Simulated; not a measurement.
# Li8Zn4Si4, PBE: a self-consistent calculation at fixed positions

Program: an electronic-structure code (development build), plane waves with its own PAW datasets. The cell is disordered. It was generated, and needn't be a real material.

## Input

Lengths are in Å, energies in eV and positions fractional. Keys for the starting density, mixing and convergence are left out.

```yaml
crystal:
  lattice:
    - [6.956615, -0.613095, 0.341355]
    - [0.851427, 6.161356, -0.899741]
    - [0.169162, -0.069325, 6.699042]
  atoms:
    - { symbol: Li, position: [0.016279, 0.421564, 0.784878] }
    - { symbol: Li, position: [0.509765, 0.874969, 0.034392] }
    - { symbol: Zn, position: [0.754483, 0.71415, 0.701486] }
    - { symbol: Zn, position: [0.509267, 0.29005, 0.209854] }
    - { symbol: Li, position: [0.231737, 0.154126, 0.967314] }
    - { symbol: Li, position: [0.026389, 0.979885, 0.661779] }
    - { symbol: Zn, position: [0.067544, 0.585883, 0.443793] }
    - { symbol: Zn, position: [0.018581, 0.941829, 0.215946] }
    - { symbol: Si, position: [0.425434, 0.899827, 0.666023] }
    - { symbol: Si, position: [0.799567, 0.111509, 0.983537] }
    - { symbol: Li, position: [0.621653, 0.688942, 0.344091] }
    - { symbol: Li, position: [0.241621, 0.584248, 0.079297] }
    - { symbol: Li, position: [0.71551, 0.204328, 0.55512] }
    - { symbol: Li, position: [0.283653, 0.215824, 0.506133] }
    - { symbol: Si, position: [0.440407, 0.519651, 0.730268] }
    - { symbol: Si, position: [0.686769, 0.493826, 0.976578] }
kpoints:
  mp_grid: { grid: [3, 3, 3], shift: [0.5, 0.0, 0.5] }
magnetization:
  spin_polarized: false
scf:
  occupations: { method: fermi_dirac }
  lower_state_search: "off"
hamiltonian:
  pseudopotentials: { kind: paw }
  xc: pbe
basis:
  ecutwfc: 420
```

## Result

- Free energy: -17456.0103 eV per cell, -1091.0006 eV per atom (its zero depends on the PAW datasets)
- Energy extrapolated to zero smearing: -17455.9184 eV per cell
- Valence electrons: 88
- k-points at the start of the run: 14
- Spin: not polarised

Electrons near each atom are the smooth valence density's integral over a sphere (radii in Å: Li 1.40, Zn 1.40, Si 1.40). The spheres may overlap, only waves up to 11 Å⁻¹ are summed, and the values aren't ionic charges.

| Atom | Electrons |
|---|---|
| Li 1 | 2.77 |
| Li 2 | 2.86 |
| Zn 3 | 11.34 |
| Zn 4 | 11.22 |
| Li 5 | 2.69 |
| Li 6 | 2.78 |
| Zn 7 | 10.99 |
| Zn 8 | 11.01 |
| Si 9 | 3.16 |
| Si 10 | 3.15 |
| Li 11 | 2.70 |
| Li 12 | 2.68 |
| Li 13 | 2.52 |
| Li 14 | 2.79 |
| Si 15 | 3.22 |
| Si 16 | 3.37 |

Long-wave Fourier components of the smooth valence density, as its integral over the cell times exp(-iG·r), in electrons:

| h k l | d, Å | Re | Im |
|---|---|---|---|
| 1 0 0 | 6.962 | 4.25 | 5.22 |
| 0 0 1 | 6.604 | -4.27 | -5.83 |
| 0 1 0 | 6.205 | -3.88 | 7.15 |
| 1 0 1 | 5.000 | -18.8 | 0.08 |
| 0 1 -1 | 4.914 | 18.4 | -3.51 |
| 1 1 0 | 4.761 | -2.01 | 13.1 |
| 1 0 -1 | 4.606 | 1.20 | 2.38 |
| 1 -1 0 | 4.513 | 11.7 | -13.5 |
| 0 1 1 | 4.211 | -2.12 | -12.7 |
| 1 -1 1 | 4.050 | -5.19 | 2.29 |
| 1 1 -1 | 3.980 | -6.26 | 11.9 |
| 1 1 1 | 3.754 | 26.2 | -21.7 |
| 2 0 0 | 3.481 | 12.9 | -11.2 |
| 1 -1 -1 | 3.469 | 16.0 | 0.09 |

This state isn't known to be the ground state.
